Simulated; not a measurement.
# H4Cl4O5RuMo2, PBE +U: a self-consistent calculation at fixed positions

Program: an electronic-structure code (development build), plane waves with its own PAW datasets. The cell is a crystal's, with a point defect. It was generated, and needn't be a real material.

## Input

Lengths are in Å, energies in eV and positions fractional. Keys for the starting density, mixing and convergence are left out.

```yaml
crystal:
  lattice:
    - [8.889926, 0.260024, 0.066088]
    - [0.109588, 3.87877, 0.00335]
    - [0.049498, 0.005954, 6.609555]
  atoms:
    - { symbol: H, position: [0.120675, 0.198608, 0.039554], spin: 0.0 }
    - { symbol: H, position: [0.384076, 0.779829, 0.540778], spin: 0.0 }
    - { symbol: H, position: [0.881641, 0.211947, 0.049835], spin: 0.0 }
    - { symbol: H, position: [0.613132, 0.798433, 0.551946], spin: 0.0 }
    - { symbol: Cl, position: [0.251689, 0.233288, 0.191427], spin: 0.0 }
    - { symbol: Cl, position: [0.252574, 0.767126, 0.700808], spin: 0.0 }
    - { symbol: Cl, position: [0.749246, 0.227308, 0.19788], spin: 0.0 }
    - { symbol: Cl, position: [0.742951, 0.773382, 0.698439], spin: 0.0 }
    - { symbol: O, position: [0.000892, 0.745249, 0.205935], spin: 0.0 }
    - { symbol: O, position: [0.500836, 0.256348, 0.706911], spin: 0.0 }
    - { symbol: O, position: [0.999984, 0.270253, 0.488726], spin: 0.0 }
    - { symbol: O, position: [0.495185, 0.734529, 0.984312], spin: 0.0 }
    - { symbol: Ru, position: [0.000387, 0.249514, 0.922701], spin: 2.0 }
    - { symbol: O, position: [0.500074, 0.752633, 0.420258], spin: 0.0 }
    - { symbol: Mo, position: [0.00397, 0.325051, 0.255109], spin: 2.0 }
    - { symbol: Mo, position: [0.506368, 0.673941, 0.752448], spin: 2.0 }
kpoints:
  mp_grid: { grid: [2, 5, 3], shift: [0.0, 0.0, 0.5] }
magnetization:
  spin_polarized: true
scf:
  occupations: { method: methfessel_paxton, width: 0.0455 }
  lower_state_search: "off"
hamiltonian:
  pseudopotentials: { kind: paw }
  xc: pbe
  hubbard:
    projectors: all-electron-ortho-atomic
    sites: [{ species: Ru, l: d, u: 4.4, j: 0.77 }]
basis:
  ecutwfc: 420
```

## Result

- Free energy: -22994.5863 eV per cell, -1437.1616 eV per atom (its zero depends on the PAW datasets)
- Energy extrapolated to zero smearing: -22994.5864 eV per cell
- Valence electrons: 106
- k-points at the start of the run: 16
- Spin: collinear
- Total spin moment of the cell: about 0.0 μB

Electrons near each atom are the smooth valence density's integral over a sphere (radii in Å: H 0.66, Cl 1.28, O 0.95, Ru 1.40, Mo 1.40). The spheres may overlap, only waves up to 11 Å⁻¹ are summed, and the values aren't ionic charges. The spin moments are the program's own, from other spheres that don't overlap.

| Atom | Electrons | Spin moment, μB |
|---|---|---|
| H 1 | 1.10 | -0.03 |
| H 2 | 0.74 | 0.00 |
| H 3 | 1.08 | -0.02 |
| H 4 | 0.77 | 0.00 |
| Cl 5 | 6.39 | -0.02 |
| Cl 6 | 6.36 | 0.00 |
| Cl 7 | 6.36 | -0.03 |
| Cl 8 | 6.44 | 0.00 |
| O 9 | 5.87 | 0.01 |
| O 10 | 5.86 | 0.00 |
| O 11 | 5.98 | -0.04 |
| O 12 | 5.95 | 0.00 |
| Ru 13 | 16.07 | 0.10 |
| O 14 | 5.57 | 0.00 |
| Mo 15 | 15.35 | -0.03 |
| Mo 16 | 15.22 | 0.00 |

Eigenvalues of the Hubbard occupation matrices (spin up; spin down):

- Ru 13 4d: 0.65 0.72 0.89 0.92 0.95; 0.31 0.66 0.88 0.93 0.94

Long-wave Fourier components of the smooth valence density, as its integral over the cell times exp(-iG·r), in electrons:

| h k l | d, Å | Re | Im |
|---|---|---|---|
| 1 0 0 | 8.878 | 8.64 | -0.08 |
| 0 0 1 | 6.609 | 7.91 | 3.89 |
| 1 0 1 | 5.340 | 10.3 | -26.1 |
| 1 0 -1 | 5.264 | 11.4 | 25.0 |
| 2 0 0 | 4.439 | 39.2 | -1.43 |
| 0 1 0 | 3.874 | -6.90 | -7.14 |
| 2 0 1 | 3.711 | 5.86 | 3.24 |
| 2 0 -1 | 3.660 | 4.53 | -2.56 |
| 1 1 0 | 3.628 | -0.39 | -34.1 |
| 1 -1 0 | 3.478 | 0.24 | 33.7 |
| 0 1 1 | 3.344 | -14.7 | -9.23 |
| 0 1 -1 | 3.341 | 15.3 | -8.97 |
| 0 0 2 | 3.304 | -16.7 | -1.06 |
| 1 1 1 | 3.190 | 4.81 | 2.30 |

This state isn't known to be the ground state.
